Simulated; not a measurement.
# Pt4Bi8, a composed functional: a self-consistent calculation at fixed positions

Program: an electronic-structure code (development build), plane waves with its own PAW datasets. The cell is a slab in vacuum. It was generated, and needn't be a real material.

## Input

Lengths are in Å, energies in eV and positions fractional. Keys for the starting density, mixing and convergence are left out.

```yaml
crystal:
  lattice:
    - [6.663695, 0.0, 0.0]
    - [-0.422699, -6.919223, 0.0]
    - [0.0, 0.0, 21.83429265]
  atoms:
    - { symbol: Pt, position: [0.004217, 0.001298, 0.41706756] }
    - { symbol: Pt, position: [0.98427, 0.478737, 0.57236919] }
    - { symbol: Pt, position: [0.43255, 0.475249, 0.44058973] }
    - { symbol: Pt, position: [0.421773, 0.971729, 0.58020282] }
    - { symbol: Bi, position: [0.353396, 0.32393, 0.5324014] }
    - { symbol: Bi, position: [0.584814, 0.110464, 0.39937949] }
    - { symbol: Bi, position: [0.093287, 0.847836, 0.59746283] }
    - { symbol: Bi, position: [0.888786, 0.606864, 0.4639924] }
    - { symbol: Bi, position: [0.580689, 0.615945, 0.61070413] }
    - { symbol: Bi, position: [0.372628, 0.884076, 0.45862402] }
    - { symbol: Bi, position: [0.854368, 0.098618, 0.54637687] }
    - { symbol: Bi, position: [0.101362, 0.412136, 0.38929587] }
kpoints:
  mp_grid: { grid: [3, 3, 1], shift: [0.0, 0.5, 0.0] }
magnetization:
  spin_polarized: false
scf:
  occupations: { method: fermi_dirac }
  lower_state_search: "off"
hamiltonian:
  pseudopotentials: { kind: paw }
  xc: { exchange: r2scan, correlation: pbe }
efield:
  axis: 3
  dipole_correction: true
basis:
  ecutwfc: 500
```

## Result

- Free energy: -149404.9177 eV per cell, -12450.4098 eV per atom (its zero depends on the PAW datasets)
- Energy extrapolated to zero smearing: -149404.7893 eV per cell
- Valence electrons: 192
- k-points at the start of the run: 5
- Spin: not polarised

Electrons near each atom are the smooth valence density's integral over a sphere (radii in Å: Pt 1.40, Bi 1.40). The spheres may overlap, only waves up to 11 Å⁻¹ are summed, and the values aren't ionic charges.

| Atom | Electrons |
|---|---|
| Pt 1 | 16.84 |
| Pt 2 | 17.03 |
| Pt 3 | 17.30 |
| Pt 4 | 17.24 |
| Bi 5 | 13.11 |
| Bi 6 | 13.02 |
| Bi 7 | 13.18 |
| Bi 8 | 12.96 |
| Bi 9 | 12.77 |
| Bi 10 | 13.10 |
| Bi 11 | 12.88 |
| Bi 12 | 13.04 |

Long-wave Fourier components of the smooth valence density, as its integral over the cell times exp(-iG·r), in electrons:

| h k l | d, Å | Re | Im |
|---|---|---|---|
| 0 0 1 | 21.834 | -168 | 0.94 |
| 0 0 2 | 10.917 | 105 | -1.57 |
| 0 0 3 | 7.278 | -29.8 | 1.60 |
| 0 1 0 | 6.919 | 1.12 | -0.26 |
| 1 0 0 | 6.651 | 3.01 | -16.1 |
| 0 1 1 | 6.596 | -14.5 | 0.16 |
| 0 1 -1 | 6.596 | 12.8 | 1.58 |
| 1 0 1 | 6.363 | -4.24 | 11.6 |
| 1 0 -1 | 6.363 | -0.31 | 17.2 |
| 0 1 2 | 5.844 | 17.8 | -1.95 |
| 0 1 -2 | 5.844 | -18.6 | -2.73 |
| 1 0 2 | 5.680 | 3.06 | -7.40 |
| 1 0 -2 | 5.680 | -2.57 | -12.4 |
| 0 0 4 | 5.459 | -31.8 | -0.78 |

This state isn't known to be the ground state.
